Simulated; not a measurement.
# Cl6Am2, PBE: a self-consistent calculation at fixed positions

Program: an electronic-structure code (development build), plane waves with its own PAW datasets. The cell matches entry 2106266 of the Crystallography Open Database, at 1.011 times its volume per atom.

## Input

Lengths are in Å, energies in eV and positions fractional. Keys for the starting density, mixing and convergence are left out.

```yaml
crystal:
  lattice:
    - [7.407991, 0.0, 0.0]
    - [-3.703996, 6.415509, 0.0]
    - [0.0, 0.0, 4.228837]
  atoms:
    - { symbol: Cl, position: [0.3877, 0.3019, 0.25] }
    - { symbol: Cl, position: [0.0858, 0.3877, 0.75] }
    - { symbol: Cl, position: [0.6981, 0.0858, 0.25] }
    - { symbol: Cl, position: [0.6123, 0.6981, 0.75] }
    - { symbol: Cl, position: [0.9142, 0.6123, 0.25] }
    - { symbol: Cl, position: [0.3019, 0.9142, 0.75] }
    - { symbol: Am, position: [0.3333, 0.6667, 0.25] }
    - { symbol: Am, position: [0.6666, 0.3333, 0.75] }
kpoints:
  mp_grid: { grid: [3, 3, 4], shift: [0.0, 0.0, 0.5] }
magnetization:
  spin_polarized: false
scf:
  occupations: { method: fermi_dirac }
  lower_state_search: "off"
hamiltonian:
  pseudopotentials: { kind: paw }
  xc: pbe
basis:
  ecutwfc: 420
```

## Result

- Free energy: -37714.7002 eV per cell, -4714.3375 eV per atom (its zero depends on the PAW datasets)
- Energy extrapolated to zero smearing: -37713.9322 eV per cell
- Valence electrons: 76
- k-points at the start of the run: 10
- Spin: not polarised

Electrons near each atom are the smooth valence density's integral over a sphere (radii in Å: Cl 1.28, Am 1.40). The spheres may overlap, only waves up to 11 Å⁻¹ are summed, and the values aren't ionic charges.

| Atom | Electrons |
|---|---|
| Cl 1 | 6.23 |
| Cl 2 | 6.23 |
| Cl 3 | 6.23 |
| Cl 4 | 6.23 |
| Cl 5 | 6.23 |
| Cl 6 | 6.23 |
| Am 7 | 14.18 |
| Am 8 | 14.18 |

Long-wave Fourier components of the smooth valence density, as the integral over the cell of the density times exp(-iG·r), in electrons:

| h k l | d, Å | Re | Im |
|---|---|---|---|
| 0 1 0 | 6.415 | -16.7 | 0.00 |
| 1 -1 0 | 6.415 | -16.7 | 0.00 |
| 1 0 0 | 6.415 | -16.7 | 0.00 |
| 1 -2 0 | 3.704 | 10.7 | 0.01 |
| 1 1 0 | 3.704 | 10.7 | 0.01 |
| 2 -1 0 | 3.704 | 10.7 | 0.01 |
| 0 1 1 | 3.531 | 10.4 | 0.00 |
| 0 1 -1 | 3.531 | -10.4 | 0.00 |
| 1 -1 1 | 3.531 | 10.4 | 0.01 |
| 1 -1 -1 | 3.531 | -10.4 | -0.01 |
| 1 0 1 | 3.531 | -10.4 | -0.01 |
| 1 0 -1 | 3.531 | 10.4 | 0.01 |
| 0 2 0 | 3.208 | -10.3 | 0.00 |
| 2 -2 0 | 3.208 | -10.3 | -0.01 |

This state isn't known to be the ground state.
